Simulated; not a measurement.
# Yb5Sm, a composed functional: a self-consistent calculation at fixed positions

Program: an electronic-structure code (development build), plane waves with its own PAW datasets. The cell is a known structure type with other elements put in, at an estimated volume. It was generated, and needn't be a real material.

## Input

Lengths are in Å, energies in eV and positions fractional. Keys for the starting density, mixing and convergence are left out.

```yaml
crystal:
  lattice:
    - [6.024712, 0.0, 0.0]
    - [-3.012356, 5.217556, 0.0]
    - [0.0, 0.0, 4.799976]
  atoms:
    - { symbol: Yb, position: [0.5, 0.0, 0.5] }
    - { symbol: Yb, position: [0.5, 0.5, 0.5] }
    - { symbol: Yb, position: [0.0, 0.5, 0.5] }
    - { symbol: Sm, position: [0.0, 0.0, 0.0] }
    - { symbol: Yb, position: [0.3333, 0.6667, 0.0] }
    - { symbol: Yb, position: [0.6666, 0.3333, 0.0] }
kpoints:
  mp_grid: { grid: [2, 2, 3], shift: [0, 0, 0] }
magnetization:
  spin_polarized: false
scf:
  occupations: { method: fermi_dirac }
hamiltonian:
  pseudopotentials: { kind: paw }
  xc:
    exchange: pbe
    correlation: pbe
    exx: { coeff: 0.303, omega: 0.104 }
basis:
  ecutwfc: 420
```

## Result

The hybrid ran on the mesh above. Its free energy and density were then corrected to a 4×4×4 mesh, by adding the change that a PBE run showed between the two meshes.

- Free energy: -77201.8704 eV per cell, -12866.9784 eV per atom (its zero depends on the PAW datasets)
- Valence electrons: 136
- Spin: not polarised

Electrons near each atom are the smooth valence density's integral over a sphere (radii in Å: Yb 1.40, Sm 1.40). The spheres may overlap, only waves up to 11 Å⁻¹ are summed, and the values aren't ionic charges.

| Atom | Electrons |
|---|---|
| Yb 1 | 22.48 |
| Yb 2 | 22.46 |
| Yb 3 | 22.46 |
| Sm 4 | 13.76 |
| Yb 5 | 22.46 |
| Yb 6 | 22.46 |

Long-wave Fourier components of the smooth valence density, as its integral over the cell times exp(-iG·r), in electrons:

| h k l | d, Å | Re | Im |
|---|---|---|---|
| 0 1 0 | 5.218 | -28.8 | 0.00 |
| 1 0 0 | 5.218 | -28.9 | -0.01 |
| 1 -1 0 | 5.218 | -28.9 | -0.01 |
| 0 0 1 | 4.800 | -8.10 | 0.00 |
| 0 1 1 | 3.533 | 10.0 | 0.00 |
| 0 1 -1 | 3.533 | 10.0 | 0.00 |
| 1 0 1 | 3.533 | 10.0 | -0.01 |
| 1 0 -1 | 3.533 | 10.0 | -0.01 |
| 1 -1 1 | 3.533 | 10.0 | -0.01 |
| 1 -1 -1 | 3.533 | 10.0 | -0.01 |
| 1 1 0 | 3.012 | 25.4 | 0.01 |
| 1 -2 0 | 3.012 | 25.4 | 0.01 |
| 2 -1 0 | 3.012 | 25.4 | 0.02 |
| 0 2 0 | 2.609 | 37.7 | 0.00 |

A later search on this cell and these settings reached a lower state, so the state above isn't the ground state.
